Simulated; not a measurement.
# Bi2Cd2Cl2S4, a composed functional: a self-consistent calculation at fixed positions

Program: an electronic-structure code (development build), plane waves with its own PAW datasets. The cell is a known structure type with other elements put in, at an estimated volume. It was generated, and needn't be a real material.

## Input

Lengths are in Å, energies in eV and positions fractional. Keys for the starting density, mixing and convergence are left out.

```yaml
crystal:
  lattice:
    - [0.0, 3.996752, 0.0]
    - [6.46384, -1.998376, 0.0]
    - [0.17829, 0.0, -9.545912]
  atoms:
    - { symbol: Bi, position: [0.28313, 0.56626, 0.30409] }
    - { symbol: Bi, position: [0.71687, 0.43374, 0.69591] }
    - { symbol: Cd, position: [0.0, 0.0, 0.5] }
    - { symbol: Cd, position: [0.0, 0.0, 0.0] }
    - { symbol: Cl, position: [0.63792, 0.27584, 0.0724] }
    - { symbol: Cl, position: [0.36208, 0.72416, 0.9276] }
    - { symbol: S, position: [0.9196, 0.8392, 0.2559] }
    - { symbol: S, position: [0.0804, 0.1608, 0.7441] }
    - { symbol: S, position: [0.3567, 0.7134, 0.5534] }
    - { symbol: S, position: [0.6433, 0.2866, 0.4466] }
kpoints:
  mp_grid: { grid: [3, 2, 1], shift: [0, 0, 0] }
magnetization:
  spin_polarized: false
scf:
  occupations: { method: fermi_dirac, width: 0.0302 }
hamiltonian:
  pseudopotentials: { kind: paw }
  xc:
    exchange: pbe
    correlation: pbe
    exx: { coeff: 0.358, omega: 0.261 }
basis:
  ecutwfc: 420
```

## Result

The hybrid ran on the mesh above. Its free energy and density were then corrected to a 5×3×2 mesh, by adding the change that a PBE run showed between the two meshes.

- Free energy: -47102.0883 eV per cell, -4710.2088 eV per atom (its zero depends on the PAW datasets)
- Valence electrons: 108
- k-points at the start of the run: 4
- Spin: not polarised

Electrons near each atom are the smooth valence density's integral over a sphere (radii in Å: Bi 1.40, Cd 1.40, Cl 1.28, S 1.32). The spheres may overlap, only waves up to 11 Å⁻¹ are summed, and the values aren't ionic charges.

| Atom | Electrons |
|---|---|
| Bi 1 | 12.60 |
| Bi 2 | 12.60 |
| Cd 3 | 18.63 |
| Cd 4 | 18.49 |
| Cl 5 | 6.20 |
| Cl 6 | 6.20 |
| S 7 | 5.35 |
| S 8 | 5.35 |
| S 9 | 5.33 |
| S 10 | 5.33 |

Long-wave Fourier components of the smooth valence density, as its integral over the cell times exp(-iG·r), in electrons:

| h k l | d, Å | Re | Im |
|---|---|---|---|
| 0 0 1 | 9.546 | -8.25 | 0.00 |
| 0 1 0 | 6.463 | 14.1 | 0.00 |
| 0 1 1 | 5.399 | 16.2 | 0.00 |
| 0 1 -1 | 5.306 | -1.60 | 0.00 |
| 0 0 2 | 4.773 | 21.0 | 0.00 |
| 0 1 2 | 3.874 | 30.1 | 0.00 |
| 1 0 0 | 3.818 | 22.5 | 0.00 |
| 1 -1 0 | 3.818 | 22.5 | 0.00 |
| 0 1 -2 | 3.806 | 46.4 | 0.00 |
| 1 0 1 | 3.552 | -9.01 | 0.00 |
| 1 -1 -1 | 3.552 | -9.01 | 0.00 |
| 1 0 -1 | 3.538 | 8.78 | 0.00 |
| 1 -1 1 | 3.538 | 8.77 | 0.00 |
| 0 2 0 | 3.231 | 24.1 | 0.00 |

This state isn't known to be the ground state.
